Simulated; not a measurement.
# Ba2SmOsO6, a composed functional: a self-consistent calculation at fixed positions

Program: an electronic-structure code (development build), plane waves with its own PAW datasets. The cell is a known structure type with other elements put in, then strained and with its atoms displaced. It was generated, and needn't be a real material.

## Input

Lengths are in Å, energies in eV and positions fractional. Keys for the starting density, mixing and convergence are left out.

```yaml
crystal:
  lattice:
    - [-0.059687, 4.214472, 4.123069]
    - [4.273952, -0.008335, 4.071717]
    - [4.368153, 4.257321, -0.102536]
  atoms:
    - { symbol: Ba, position: [0.230184, 0.278568, 0.246156] }
    - { symbol: Ba, position: [0.752693, 0.741379, 0.760092] }
    - { symbol: Sm, position: [0.515856, 0.492971, 0.508665] }
    - { symbol: Os, position: [0.985036, 0.003479, 0.000297] }
    - { symbol: O, position: [0.775501, 0.260796, 0.213175] }
    - { symbol: O, position: [0.223148, 0.7857, 0.214713] }
    - { symbol: O, position: [0.253687, 0.76134, 0.753653] }
    - { symbol: O, position: [0.75504, 0.215416, 0.772335] }
    - { symbol: O, position: [0.236347, 0.222322, 0.756772] }
    - { symbol: O, position: [0.764676, 0.768243, 0.244471] }
kpoints:
  mp_grid: { grid: [4, 4, 4], shift: [0.0, 0.0, 0.5] }
magnetization:
  spin_polarized: false
scf:
  occupations: { method: gaussian, width: 0.0398 }
  lower_state_search: standard
hamiltonian:
  pseudopotentials: { kind: paw }
  xc: { exchange: r2scan, correlation: pbesol }
basis:
  ecutwfc: 500
```

## Result

- Free energy: -35053.7592 eV per cell, -3505.3759 eV per atom (its zero depends on the PAW datasets)
- Energy extrapolated to zero smearing: -35053.7576 eV per cell
- Valence electrons: 88
- k-points at the start of the run: 32
- Spin: not polarised

Electrons near each atom are the smooth valence density's integral over a sphere (radii in Å: Ba 1.40, Sm 1.40, Os 1.40, O 0.95). The spheres may overlap, only waves up to 11 Å⁻¹ are summed, and the values aren't ionic charges.

| Atom | Electrons |
|---|---|
| Ba 1 | 7.34 |
| Ba 2 | 7.34 |
| Sm 3 | 13.96 |
| Os 4 | 15.45 |
| O 5 | 5.70 |
| O 6 | 5.73 |
| O 7 | 5.69 |
| O 8 | 5.79 |
| O 9 | 5.74 |
| O 10 | 5.80 |

Long-wave Fourier components of the smooth valence density, as the integral over the cell of the density times exp(-iG·r), in electrons:

| h k l | d, Å | Re | Im |
|---|---|---|---|
| 0 0 1 | 4.993 | 4.63 | 0.88 |
| 1 0 0 | 4.926 | 3.96 | 2.36 |
| 0 1 0 | 4.848 | 2.78 | -0.66 |
| 1 1 1 | 4.833 | 3.74 | 2.22 |
| 0 1 1 | 4.349 | 22.5 | 0.84 |
| 1 0 1 | 4.240 | 22.8 | -2.11 |
| 1 1 0 | 4.146 | 22.3 | -1.00 |
| 1 0 -1 | 3.057 | 16.0 | 3.01 |
| 1 1 2 | 3.047 | 15.8 | -2.74 |
| 1 -1 0 | 3.024 | 15.5 | -0.16 |
| 0 1 -1 | 2.982 | 15.6 | -1.10 |
| 1 2 1 | 2.948 | 15.1 | 0.87 |
| 2 1 1 | 2.947 | 15.0 | -3.24 |
| 0 1 2 | 2.640 | -1.14 | 0.06 |

This state isn't known to be the ground state. Spin polarisation was switched off, and a magnetic state may lie much lower.
